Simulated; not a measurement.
# Rb2Pd2, a composed functional: a self-consistent calculation at fixed positions

Program: an electronic-structure code (development build), plane waves with its own PAW datasets. The cell is a known structure type with other elements put in, at an estimated volume. It was generated, and needn't be a real material.

## Input

Lengths are in Å, energies in eV and positions fractional. Keys for the starting density, mixing and convergence are left out.

```yaml
crystal:
  lattice:
    - [10.201771, 0.0, 0.0]
    - [0.0, 6.936478, 0.0]
    - [0.0, 0.0, 5.915847]
  atoms:
    - { symbol: Rb, position: [0.0, 0.5, 0.683] }
    - { symbol: Rb, position: [0.5, 0.0, 0.317] }
    - { symbol: Pd, position: [0.0, 0.0, 0.068] }
    - { symbol: Pd, position: [0.5, 0.5, 0.932] }
kpoints:
  mp_grid: { grid: [2, 3, 3], shift: [0.0, 0.5, 0.0] }
magnetization:
  spin_polarized: false
scf:
  occupations: { method: fermi_dirac }
  lower_state_search: "off"
hamiltonian:
  pseudopotentials: { kind: paw }
  xc: { exchange: { b88: 0.39, rpbe: 0.61 }, correlation: pbe }
basis:
  ecutwfc: 420
```

## Result

- Free energy: -20517.7454 eV per cell, -5129.4363 eV per atom (its zero depends on the PAW datasets)
- Energy extrapolated to zero smearing: -20517.5957 eV per cell
- Valence electrons: 54
- k-points at the start of the run: 8
- Spin: not polarised

Electrons near each atom are the smooth valence density's integral over a sphere (radii in Å: Rb 1.40, Pd 1.40). The spheres may overlap, only waves up to 11 Å⁻¹ are summed, and the values aren't ionic charges.

| Atom | Electrons |
|---|---|
| Rb 1 | 7.42 |
| Rb 2 | 7.42 |
| Pd 3 | 17.00 |
| Pd 4 | 17.00 |

Long-wave Fourier components of the smooth valence density, as its integral over the cell times exp(-iG·r), in electrons:

| h k l | d, Å | Re | Im |
|---|---|---|---|
| 0 0 1 | 5.916 | 23.9 | 0.00 |
| 1 1 0 | 5.736 | 18.6 | 0.00 |
| 1 -1 0 | 5.736 | 18.6 | 0.00 |
| 1 0 1 | 5.118 | 0.00 | -1.04 |
| 1 0 -1 | 5.118 | 0.00 | 1.04 |
| 2 0 0 | 5.101 | 44.0 | 0.00 |
| 0 1 1 | 4.501 | 0.00 | -23.2 |
| 0 1 -1 | 4.501 | 0.00 | 23.2 |
| 1 1 1 | 4.118 | 30.5 | 0.00 |
| 1 1 -1 | 4.118 | 30.5 | 0.00 |
| 1 -1 1 | 4.118 | 30.5 | 0.00 |
| 1 -1 -1 | 4.118 | 30.5 | 0.00 |
| 2 0 1 | 3.863 | 20.7 | 0.00 |
| 2 0 -1 | 3.863 | 20.7 | 0.00 |

This state isn't known to be the ground state.
